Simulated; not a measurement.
# In4Ba4O11F, a composed functional: a self-consistent calculation at fixed positions

Program: an electronic-structure code (development build), plane waves with its own PAW datasets. The cell is a crystal's, with a point defect. It was generated, and needn't be a real material.

## Input

Lengths are in Å, energies in eV and positions fractional. Keys for the starting density, mixing and convergence are left out.

```yaml
crystal:
  lattice:
    - [8.090509, 0.101698, -0.016737]
    - [0.101698, 8.284927, 0.01785]
    - [-0.008368, 0.008925, 4.052889]
  atoms:
    - { symbol: In, position: [0.990004, 0.011584, 0.97095] }
    - { symbol: In, position: [0.003709, 0.483372, 0.971093] }
    - { symbol: In, position: [0.493167, 0.998914, 0.99803] }
    - { symbol: In, position: [0.507184, 0.500641, 0.97275] }
    - { symbol: Ba, position: [0.254385, 0.251513, 0.528099] }
    - { symbol: Ba, position: [0.231905, 0.758498, 0.472824] }
    - { symbol: Ba, position: [0.752836, 0.248315, 0.48264] }
    - { symbol: Ba, position: [0.749304, 0.765838, 0.472869] }
    - { symbol: O, position: [0.242842, 0.995961, 0.0142] }
    - { symbol: O, position: [0.254064, 0.496518, 0.986344] }
    - { symbol: O, position: [0.768594, 0.011277, 0.964914] }
    - { symbol: O, position: [0.744686, 0.513038, 0.997886] }
    - { symbol: O, position: [0.014254, 0.244121, 0.99637] }
    - { symbol: O, position: [0.005276, 0.746518, 0.999788] }
    - { symbol: O, position: [0.495548, 0.236694, 0.000233] }
    - { symbol: O, position: [0.487224, 0.733887, 0.020424] }
    - { symbol: F, position: [0.989223, 0.010745, 0.507396] }
    - { symbol: O, position: [0.003663, 0.48632, 0.496024] }
    - { symbol: O, position: [0.499944, 0.000675, 0.517886] }
    - { symbol: O, position: [0.501062, 0.511902, 0.511708] }
kpoints:
  mp_grid: { grid: [3, 2, 5], shift: [0.0, 0.0, 0.0] }
magnetization:
  spin_polarized: false
scf:
  occupations: { method: cold, width: 0.0186 }
  lower_state_search: "off"
hamiltonian:
  pseudopotentials: { kind: paw }
  xc: { exchange: { rpbe: 0.52, rpw86: 0.48 }, correlation: pbe }
total_charge: 2
basis:
  ecutwfc: 420
```

## Result

- Free energy: -53543.5383 eV per cell, -2677.1769 eV per atom (its zero depends on the PAW datasets)
- Energy extrapolated to zero smearing: -53543.5383 eV per cell
- Valence electrons: 163
- k-points at the start of the run: 16
- Spin: not polarised

Electrons near each atom are the smooth valence density's integral over a sphere (radii in Å: In 1.40, Ba 1.40, O 0.95, F 0.96). The spheres may overlap, only waves up to 11 Å⁻¹ are summed, and the values aren't ionic charges.

| Atom | Electrons |
|---|---|
| In 1 | 12.64 |
| In 2 | 12.12 |
| In 3 | 12.06 |
| In 4 | 12.39 |
| Ba 5 | 7.39 |
| Ba 6 | 7.38 |
| Ba 7 | 7.37 |
| Ba 8 | 7.36 |
| O 9 | 5.65 |
| O 10 | 5.61 |
| O 11 | 5.76 |
| O 12 | 5.65 |
| O 13 | 5.73 |
| O 14 | 5.56 |
| O 15 | 5.63 |
| O 16 | 5.61 |
| F 17 | 6.85 |
| O 18 | 5.66 |
| O 19 | 5.66 |
| O 20 | 5.64 |

Long-wave Fourier components of the smooth valence density, as its integral over the cell times exp(-iG·r), in electrons:

| h k l | d, Å | Re | Im |
|---|---|---|---|
| 0 1 0 | 8.283 | 2.30 | -2.49 |
| 1 0 0 | 8.089 | 2.36 | -0.50 |
| 1 1 0 | 5.860 | 2.29 | -1.52 |
| 1 -1 0 | 5.716 | 2.39 | 3.47 |
| 0 2 0 | 4.141 | 36.9 | -2.13 |
| 0 0 1 | 4.053 | 35.0 | 5.32 |
| 2 0 0 | 4.044 | 37.1 | 0.95 |
| 1 2 0 | 3.724 | 2.26 | 4.44 |
| 2 1 0 | 3.670 | 0.90 | 2.86 |
| 1 -2 0 | 3.650 | -1.38 | -0.77 |
| 0 1 1 | 3.647 | 1.44 | -1.55 |
| 0 1 -1 | 3.634 | -4.50 | -0.22 |
| 1 0 -1 | 3.630 | -0.96 | -2.75 |
| 1 0 1 | 3.617 | -1.03 | 0.26 |

This state isn't known to be the ground state.
